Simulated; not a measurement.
# NaFeIr2, r2SCAN: a self-consistent calculation at fixed positions

Program: an electronic-structure code (development build), plane waves with its own PAW datasets. The cell is a known structure type with other elements put in, at an estimated volume. It was generated, and needn't be a real material.

## Input

Lengths are in Å, energies in eV and positions fractional. Keys for the starting density, mixing and convergence are left out.

```yaml
crystal:
  lattice:
    - [0.892172, -3.181445, 0.0]
    - [0.0, 1.715814, -2.823744]
    - [5.226392, 3.181445, 0.0]
  atoms:
    - { symbol: Na, position: [0.0, 0.0, 0.0] }
    - { symbol: Fe, position: [0.5, 0.5, 0.5] }
    - { symbol: Ir, position: [0.222, 0.778, 0.666] }
    - { symbol: Ir, position: [0.778, 0.222, 0.334] }
kpoints:
  mp_grid: { grid: [6, 6, 3], shift: [0.5, 0.5, 0.0] }
magnetization:
  spin_polarized: false
scf:
  occupations: { method: fermi_dirac }
  lower_state_search: "off"
hamiltonian:
  pseudopotentials: { kind: paw }
  xc: r2scan
basis:
  ecutwfc: 500
```

## Result

- Free energy: -29864.1880 eV per cell, -7466.0470 eV per atom (its zero depends on the PAW datasets)
- Energy extrapolated to zero smearing: -29864.0984 eV per cell
- Valence electrons: 59
- k-points at the start of the run: 33
- Spin: not polarised

Electrons near each atom are the smooth valence density's integral over a sphere (radii in Å: Na 1.40, Fe 1.40, Ir 1.40). The spheres may overlap, only waves up to 11 Å⁻¹ are summed, and the values aren't ionic charges.

| Atom | Electrons |
|---|---|
| Na 1 | 8.70 |
| Fe 2 | 18.67 |
| Ir 3 | 16.74 |
| Ir 4 | 16.74 |

Long-wave Fourier components of the smooth valence density, as its integral over the cell times exp(-iG·r), in electrons:

| h k l | d, Å | Re | Im |
|---|---|---|---|
| 0 0 1 | 5.814 | -21.1 | 0.00 |
| 0 0 2 | 2.907 | 8.43 | 0.00 |
| 0 1 0 | 2.824 | -1.37 | 0.00 |
| 1 0 0 | 2.824 | -1.37 | 0.00 |
| 1 -1 -1 | 2.824 | -1.38 | 0.00 |
| 0 1 1 | 2.719 | 0.21 | 0.00 |
| 1 0 -1 | 2.719 | 0.21 | 0.00 |
| 1 -1 0 | 2.719 | 0.20 | 0.00 |
| 0 1 -1 | 2.392 | 27.4 | 0.00 |
| 1 0 1 | 2.392 | 27.4 | 0.00 |
| 1 -1 -2 | 2.392 | 27.4 | 0.00 |
| 1 0 -2 | 2.212 | 7.08 | 0.00 |
| 1 -1 1 | 2.212 | 7.09 | 0.00 |
| 0 1 2 | 2.212 | 7.08 | 0.00 |

This state isn't known to be the ground state.
